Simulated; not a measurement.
# Se4Rh2NiPd, r2SCAN: a self-consistent calculation at fixed positions

Program: an electronic-structure code (development build), plane waves with its own PAW datasets. The cell is a crystal's, with a point defect. It was generated, and needn't be a real material.

## Input

Lengths are in Å, energies in eV and positions fractional. Keys for the starting density, mixing and convergence are left out.

```yaml
crystal:
  lattice:
    - [-0.003291, 3.807475, 0.0048]
    - [6.409745, -1.909292, 0.003474]
    - [3.099477, -0.009963, -5.728673]
  atoms:
    - { symbol: Se, position: [0.101243, 0.22634, 0.52798] }
    - { symbol: Se, position: [0.875746, 0.741186, 0.461996] }
    - { symbol: Se, position: [0.586669, 0.257112, 0.055507] }
    - { symbol: Se, position: [0.352894, 0.709429, 0.965166] }
    - { symbol: Rh, position: [0.664183, 0.441221, 0.337328] }
    - { symbol: Rh, position: [0.223623, 0.525401, 0.739855] }
    - { symbol: Ni, position: [0.902315, 0.971209, 0.977843] }
    - { symbol: Pd, position: [0.452642, 0.953142, 0.542557] }
kpoints:
  mp_grid: { grid: [5, 3, 3], shift: [0.5, 0.0, 0.5] }
magnetization:
  spin_polarized: false
scf:
  occupations: { method: fermi_dirac }
  lower_state_search: "off"
hamiltonian:
  pseudopotentials: { kind: paw }
  xc: r2scan
basis:
  ecutwfc: 500
```

## Result

- Free energy: -47574.0932 eV per cell, -5946.7616 eV per atom (its zero depends on the PAW datasets)
- Energy extrapolated to zero smearing: -47574.0008 eV per cell
- Valence electrons: 134
- k-points at the start of the run: 23
- Spin: not polarised

Electrons near each atom are the smooth valence density's integral over a sphere (radii in Å: Se 1.40, Rh 1.40, Ni 1.38, Pd 1.40). The spheres may overlap, only waves up to 11 Å⁻¹ are summed, and the values aren't ionic charges.

| Atom | Electrons |
|---|---|
| Se 1 | 15.46 |
| Se 2 | 15.32 |
| Se 3 | 14.97 |
| Se 4 | 15.30 |
| Rh 5 | 16.55 |
| Rh 6 | 16.48 |
| Ni 7 | 17.32 |
| Pd 8 | 17.68 |

Long-wave Fourier components of the smooth valence density, as its integral over the cell times exp(-iG·r), in electrons:

| h k l | d, Å | Re | Im |
|---|---|---|---|
| 0 0 1 | 5.731 | -8.08 | 5.98 |
| 0 1 0 | 5.639 | 0.08 | 4.23 |
| 0 1 1 | 5.548 | -6.22 | 4.67 |
| 1 -1 0 | 3.608 | 1.51 | 3.98 |
| 1 0 0 | 3.607 | -4.25 | 1.02 |
| 0 1 -1 | 3.310 | 12.7 | -1.70 |
| 1 -1 -1 | 3.291 | 26.6 | 17.7 |
| 1 0 1 | 3.282 | 19.6 | 9.65 |
| 0 1 2 | 3.254 | 21.5 | -5.66 |
| 0 2 1 | 3.204 | 8.88 | 5.19 |
| 0 0 2 | 2.866 | 44.4 | 4.71 |
| 1 0 -1 | 2.866 | -30.4 | -3.59 |
| 1 -1 1 | 2.861 | -30.3 | 3.82 |
| 0 2 0 | 2.819 | -1.04 | 6.17 |

This state isn't known to be the ground state.
